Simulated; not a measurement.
# Pt2Si2Er, PBE: a self-consistent calculation at fixed positions

Program: an electronic-structure code (development build), plane waves with its own PAW datasets. The cell is a known structure type with other elements put in, then strained and with its atoms displaced. It was generated, and needn't be a real material.

## Input

Lengths are in Å, energies in eV and positions fractional. Keys for the starting density, mixing and convergence are left out.

```yaml
crystal:
  lattice:
    - [0.024636, 4.194599, 0.167881]
    - [4.328179, 0.024636, 0.00111]
    - [2.175079, 1.908725, -4.898292]
  atoms:
    - { symbol: Pt, position: [0.741221, 0.244497, 0.506126] }
    - { symbol: Pt, position: [0.26265, 0.737262, 0.490214] }
    - { symbol: Si, position: [0.358355, 0.403781, 0.230123] }
    - { symbol: Si, position: [0.664524, 0.613582, 0.74111] }
    - { symbol: Er, position: [0.021944, 0.002668, 0.986962] }
kpoints:
  mp_grid: { grid: [5, 5, 4], shift: [0.0, 0.5, 0.0] }
magnetization:
  spin_polarized: false
scf:
  occupations: { method: fermi_dirac }
  lower_state_search: "off"
hamiltonian:
  pseudopotentials: { kind: paw }
  xc: pbe
basis:
  ecutwfc: 420
```

## Result

- Free energy: -38408.3183 eV per cell, -7681.6637 eV per atom (its zero depends on the PAW datasets)
- Energy extrapolated to zero smearing: -38408.0132 eV per cell
- Valence electrons: 66
- k-points at the start of the run: 51
- Spin: not polarised

Electrons near each atom are the smooth valence density's integral over a sphere (radii in Å: Pt 1.40, Si 1.40, Er 1.40). The spheres may overlap, only waves up to 11 Å⁻¹ are summed, and the values aren't ionic charges.

| Atom | Electrons |
|---|---|
| Pt 1 | 17.15 |
| Pt 2 | 17.17 |
| Si 3 | 3.62 |
| Si 4 | 3.75 |
| Er 5 | 19.95 |

Long-wave Fourier components of the smooth valence density, as its integral over the cell times exp(-iG·r), in electrons:

| h k l | d, Å | Re | Im |
|---|---|---|---|
| 0 0 1 | 4.971 | -11.0 | 1.19 |
| 1 0 0 | 3.972 | 12.7 | -2.16 |
| 0 1 1 | 3.969 | 16.4 | 1.15 |
| 0 1 0 | 3.968 | 13.2 | -0.15 |
| 1 0 1 | 3.751 | 13.9 | -0.99 |
| 1 1 1 | 3.026 | -5.15 | -2.40 |
| 1 -1 0 | 2.991 | -5.18 | -0.28 |
| 1 0 -1 | 2.706 | 16.7 | -3.20 |
| 1 1 0 | 2.654 | 32.2 | -1.17 |
| 0 1 2 | 2.631 | 11.7 | 1.88 |
| 0 1 -1 | 2.631 | 13.4 | -1.44 |
| 1 -1 -1 | 2.631 | 31.3 | -4.16 |
| 1 1 2 | 2.521 | 30.8 | 1.36 |
| 1 0 2 | 2.502 | 13.8 | 0.38 |

This state isn't known to be the ground state.
